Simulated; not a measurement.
# Ca2H2Lu2, PBE: a self-consistent calculation at fixed positions

Program: an electronic-structure code (development build), plane waves with its own PAW datasets. The cell is a known structure type with other elements put in, at an estimated volume. It was generated, and needn't be a real material.

## Input

Lengths are in Å, energies in eV and positions fractional. Keys for the starting density, mixing and convergence are left out.

```yaml
crystal:
  lattice:
    - [3.740614, 0.0, 0.0]
    - [0.0, 3.740614, 0.0]
    - [0.0, 0.0, 7.670295]
  atoms:
    - { symbol: Ca, position: [0.0, 0.5, 0.14] }
    - { symbol: Ca, position: [0.5, 0.0, 0.86] }
    - { symbol: H, position: [0.0, 0.0, 0.0] }
    - { symbol: H, position: [0.5, 0.5, 0.0] }
    - { symbol: Lu, position: [0.0, 0.5, 0.67] }
    - { symbol: Lu, position: [0.5, 0.0, 0.33] }
kpoints:
  mp_grid: { grid: [5, 5, 3], shift: [0.0, 0.0, 0.5] }
magnetization:
  spin_polarized: false
scf:
  occupations: { method: fermi_dirac }
  lower_state_search: "off"
hamiltonian:
  pseudopotentials: { kind: paw }
  xc: pbe
basis:
  ecutwfc: 420
```

## Result

- Free energy: -33127.9355 eV per cell, -5521.3226 eV per atom (its zero depends on the PAW datasets)
- Energy extrapolated to zero smearing: -33127.8248 eV per cell
- Valence electrons: 72
- k-points at the start of the run: 12
- Spin: not polarised

Electrons near each atom are the smooth valence density's integral over a sphere (radii in Å: Ca 1.40, H 0.66, Lu 1.40). The spheres may overlap, only waves up to 11 Å⁻¹ are summed, and the values aren't ionic charges.

| Atom | Electrons |
|---|---|
| Ca 1 | 8.82 |
| Ca 2 | 8.82 |
| H 3 | 0.67 |
| H 4 | 0.67 |
| Lu 5 | 22.89 |
| Lu 6 | 22.89 |

Long-wave Fourier components of the smooth valence density, as its integral over the cell times exp(-iG·r), in electrons:

| h k l | d, Å | Re | Im |
|---|---|---|---|
| 0 0 1 | 7.670 | -9.13 | 0.00 |
| 0 0 2 | 3.835 | -21.5 | 0.00 |
| 0 1 1 | 3.362 | 0.00 | -22.4 |
| 0 1 -1 | 3.362 | 0.00 | 22.4 |
| 1 0 1 | 3.362 | 0.00 | 22.4 |
| 1 0 -1 | 3.362 | 0.00 | -22.4 |
| 0 1 2 | 2.678 | 0.00 | 36.9 |
| 0 1 -2 | 2.678 | 0.00 | -36.9 |
| 1 0 2 | 2.678 | 0.00 | -36.9 |
| 1 0 -2 | 2.678 | 0.00 | 36.9 |
| 1 1 0 | 2.645 | -40.3 | 0.00 |
| 1 -1 0 | 2.645 | -40.3 | 0.00 |
| 0 0 3 | 2.557 | 23.9 | 0.00 |
| 1 1 1 | 2.501 | 9.84 | 0.00 |

This state isn't known to be the ground state.
